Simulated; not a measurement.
# GdPbAu, a composed functional: a self-consistent calculation at fixed positions

Program: an electronic-structure code (development build), plane waves with its own PAW datasets. The cell is strained, with displaced atoms. It was generated, and needn't be a real material.

## Input

Lengths are in Å, energies in eV and positions fractional. Keys for the starting density, mixing and convergence are left out.

```yaml
crystal:
  lattice:
    - [0.008998, 3.273159, 3.323082]
    - [3.378579, -0.06539, 3.39747]
    - [3.361399, 3.330367, -0.04821]
  atoms:
    - { symbol: Gd, position: [0.527091, 0.501626, 0.505462], spin: 7.0 }
    - { symbol: Pb, position: [0.957942, 0.986905, 0.992201] }
    - { symbol: Au, position: [0.269136, 0.173144, 0.312604] }
kpoints:
  mp_grid: { grid: [3, 3, 3], shift: [0, 0, 0] }
magnetization:
  spin_polarized: true
scf:
  occupations: { method: gaussian, width: 0.1858 }
hamiltonian:
  pseudopotentials: { kind: paw }
  xc:
    exchange: hjs_pbesol
    correlation: pbesol
    exx: { coeff: 0.31, omega: 0.273 }
basis:
  ecutwfc: 420
```

## Result

The hybrid ran on the mesh above. Its free energy and density were then corrected to a 5×5×5 mesh, by adding the change that a PBEsol run showed between the two meshes.

- Free energy: -34130.2598 eV per cell, -11376.7533 eV per atom (its zero depends on the PAW datasets)
- Valence electrons: 51
- k-points at the start of the run: 14
- Spin: collinear
- Total spin moment of the cell: about 7.1 μB

Electrons near each atom are the smooth valence density's integral over a sphere (radii in Å: Gd 1.40, Pb 1.40, Au 1.40). The spheres may overlap, only waves up to 11 Å⁻¹ are summed, and the values aren't ionic charges. The spin moments are the program's own, from other spheres that don't overlap.

| Atom | Electrons | Spin moment, μB |
|---|---|---|
| Gd 1 | 15.74 | 7.02 |
| Pb 2 | 12.26 | -0.03 |
| Au 3 | 18.15 | -0.02 |

Long-wave Fourier components of the smooth valence density, as its integral over the cell times exp(-iG·r), in electrons:

| h k l | d, Å | Re | Im |
|---|---|---|---|
| 0 1 0 | 3.941 | 3.53 | -11.7 |
| 0 0 1 | 3.915 | -8.52 | -12.2 |
| 1 1 1 | 3.840 | -3.09 | 20.3 |
| 1 0 0 | 3.827 | -4.83 | -9.39 |
| 1 1 0 | 3.383 | 7.04 | -3.78 |
| 0 1 1 | 3.365 | 6.83 | -0.56 |
| 1 0 1 | 3.333 | 7.82 | 6.53 |
| 0 1 -1 | 2.419 | 19.9 | 7.55 |
| 1 2 1 | 2.395 | 21.3 | 4.77 |
| 1 0 -1 | 2.377 | 22.3 | 2.55 |
| 1 -1 0 | 2.371 | 20.9 | -5.43 |
| 1 1 2 | 2.365 | 21.2 | -3.36 |
| 2 1 1 | 2.332 | 20.4 | -1.02 |
| 1 2 0 | 2.062 | -8.16 | 7.94 |

This state isn't known to be the ground state.
